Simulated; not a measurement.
# Li2Er2Sb4, PBE: a self-consistent calculation at fixed positions

Program: an electronic-structure code (development build), plane waves with its own PAW datasets. The cell is a known structure type with other elements put in, at an estimated volume. It was generated, and needn't be a real material.

## Input

Lengths are in Å, energies in eV and positions fractional. Keys for the starting density, mixing and convergence are left out.

```yaml
crystal:
  lattice:
    - [1.94793252, 3.37391453, 0.0]
    - [-1.94793252, 3.37391453, 0.0]
    - [-3.89586503, 2.2492676, 12.73564004]
  atoms:
    - { symbol: Li, position: [0.5, 0.0, 0.25] }
    - { symbol: Li, position: [0.5, 0.0, 0.75] }
    - { symbol: Er, position: [0.0, 0.0, 0.0], spin: 3.0 }
    - { symbol: Er, position: [0.0, 0.0, 0.5], spin: 3.0 }
    - { symbol: Sb, position: [0.264, 0.472, 0.396] }
    - { symbol: Sb, position: [0.264, 0.472, 0.896] }
    - { symbol: Sb, position: [0.736, 0.528, 0.104] }
    - { symbol: Sb, position: [0.736, 0.528, 0.604] }
kpoints:
  mp_grid: { grid: [5, 6, 2], shift: [0.0, 0.5, 0.5] }
magnetization:
  spin_polarized: true
scf:
  occupations: { method: fermi_dirac }
hamiltonian:
  pseudopotentials: { kind: paw }
  xc: pbe
basis:
  ecutwfc: 420
```

## Result

- Free energy: -50518.8879 eV per cell, -6314.8610 eV per atom (its zero depends on the PAW datasets)
- Energy extrapolated to zero smearing: -50518.7451 eV per cell
- Valence electrons: 110
- k-points at the start of the run: 30
- Spin: collinear
- Total spin moment of the cell: about 4.9 μB

Electrons near each atom are the smooth valence density's integral over a sphere (radii in Å: Li 1.40, Er 1.40, Sb 1.40). The spheres may overlap, only waves up to 11 Å⁻¹ are summed, and the values aren't ionic charges. The spin moments are the program's own, from other spheres that don't overlap.

| Atom | Electrons | Spin moment, μB |
|---|---|---|
| Li 1 | 2.63 | 0.00 |
| Li 2 | 2.63 | 0.00 |
| Er 3 | 20.75 | 2.53 |
| Er 4 | 20.75 | 2.53 |
| Sb 5 | 13.47 | -0.02 |
| Sb 6 | 13.47 | -0.02 |
| Sb 7 | 13.47 | -0.02 |
| Sb 8 | 13.47 | -0.02 |

Long-wave Fourier components of the smooth valence density, as its integral over the cell times exp(-iG·r), in electrons:

| h k l | d, Å | Re | Im |
|---|---|---|---|
| 0 0 2 | 6.368 | 48.0 | 0.00 |
| 1 0 0 | 3.322 | 23.6 | 0.00 |
| 1 1 0 | 3.322 | 23.6 | 0.00 |
| 0 1 2 | 3.322 | 23.6 | 0.00 |
| 0 0 4 | 3.184 | 1.63 | 0.00 |
| 1 1 2 | 3.181 | -2.81 | 0.00 |
| 0 1 0 | 3.181 | -2.82 | 0.00 |
| 1 0 -2 | 3.181 | -2.82 | 0.00 |
| 1 0 2 | 2.756 | 61.7 | 0.00 |
| 1 1 -2 | 2.756 | 61.7 | 0.00 |
| 0 1 4 | 2.756 | 61.7 | 0.00 |
| 0 1 -2 | 2.529 | 9.14 | 0.00 |
| 1 1 4 | 2.529 | 9.14 | 0.00 |
| 1 0 -4 | 2.529 | 9.14 | 0.00 |

This state isn't known to be the ground state. An open f shell has many self-consistent states, and a run often ends in a higher one.
